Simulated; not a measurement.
# Ni2EuSb2, PBE: a self-consistent calculation at fixed positions

Program: an electronic-structure code (development build), plane waves with its own PAW datasets. The cell is a known structure type with other elements put in, then strained and with its atoms displaced. It was generated, and needn't be a real material.

## Input

Lengths are in Å, energies in eV and positions fractional. Keys for the starting density, mixing and convergence are left out.

```yaml
crystal:
  lattice:
    - [-0.01418, 4.386255, 0.033812]
    - [4.480998, -0.01418, -0.012292]
    - [2.248257, 2.145191, -5.371806]
  atoms:
    - { symbol: Ni, position: [0.746049, 0.24841, 0.479802] }
    - { symbol: Ni, position: [0.255336, 0.749201, 0.492362] }
    - { symbol: Eu, position: [0.996332, 0.015067, 0.985321] }
    - { symbol: Sb, position: [0.349067, 0.351117, 0.252376] }
    - { symbol: Sb, position: [0.621754, 0.620475, 0.753854] }
kpoints:
  mp_grid: { grid: [5, 4, 4], shift: [0.0, 0.5, 0.5] }
magnetization:
  spin_polarized: false
scf:
  occupations: { method: fermi_dirac }
  lower_state_search: "off"
hamiltonian:
  pseudopotentials: { kind: paw }
  xc: pbe
basis:
  ecutwfc: 420
```

## Result

- Free energy: -33410.6762 eV per cell, -6682.1352 eV per atom (its zero depends on the PAW datasets)
- Energy extrapolated to zero smearing: -33410.2120 eV per cell
- Valence electrons: 83
- k-points at the start of the run: 40
- Spin: not polarised

Electrons near each atom are the smooth valence density's integral over a sphere (radii in Å: Ni 1.38, Eu 1.40, Sb 1.40). The spheres may overlap, only waves up to 11 Å⁻¹ are summed, and the values aren't ionic charges.

| Atom | Electrons |
|---|---|
| Ni 1 | 17.61 |
| Ni 2 | 17.60 |
| Eu 3 | 14.67 |
| Sb 4 | 13.35 |
| Sb 5 | 13.28 |

Long-wave Fourier components of the smooth valence density, as the integral over the cell of the density times exp(-iG·r), in electrons:

| h k l | d, Å | Re | Im |
|---|---|---|---|
| 0 0 1 | 5.382 | -18.8 | -1.60 |
| 0 1 1 | 4.145 | -5.73 | -1.33 |
| 0 1 0 | 4.129 | -2.42 | -2.46 |
| 1 0 0 | 4.083 | -3.15 | -1.03 |
| 1 0 1 | 4.040 | -2.51 | 0.36 |
| 1 -1 0 | 3.144 | 0.43 | 1.56 |
| 1 1 1 | 3.124 | 0.18 | 0.61 |
| 0 1 2 | 2.808 | 22.1 | 1.75 |
| 1 0 -1 | 2.798 | 21.2 | 0.80 |
| 0 1 -1 | 2.793 | 22.2 | -0.40 |
| 1 0 2 | 2.756 | 16.5 | 1.90 |
| 1 -1 -1 | 2.732 | 34.5 | -2.36 |
| 1 1 0 | 2.711 | 32.4 | -0.95 |
| 1 -1 1 | 2.698 | 34.4 | 3.75 |

This state isn't known to be the ground state. Spin polarisation was switched off, and a magnetic state may lie much lower.
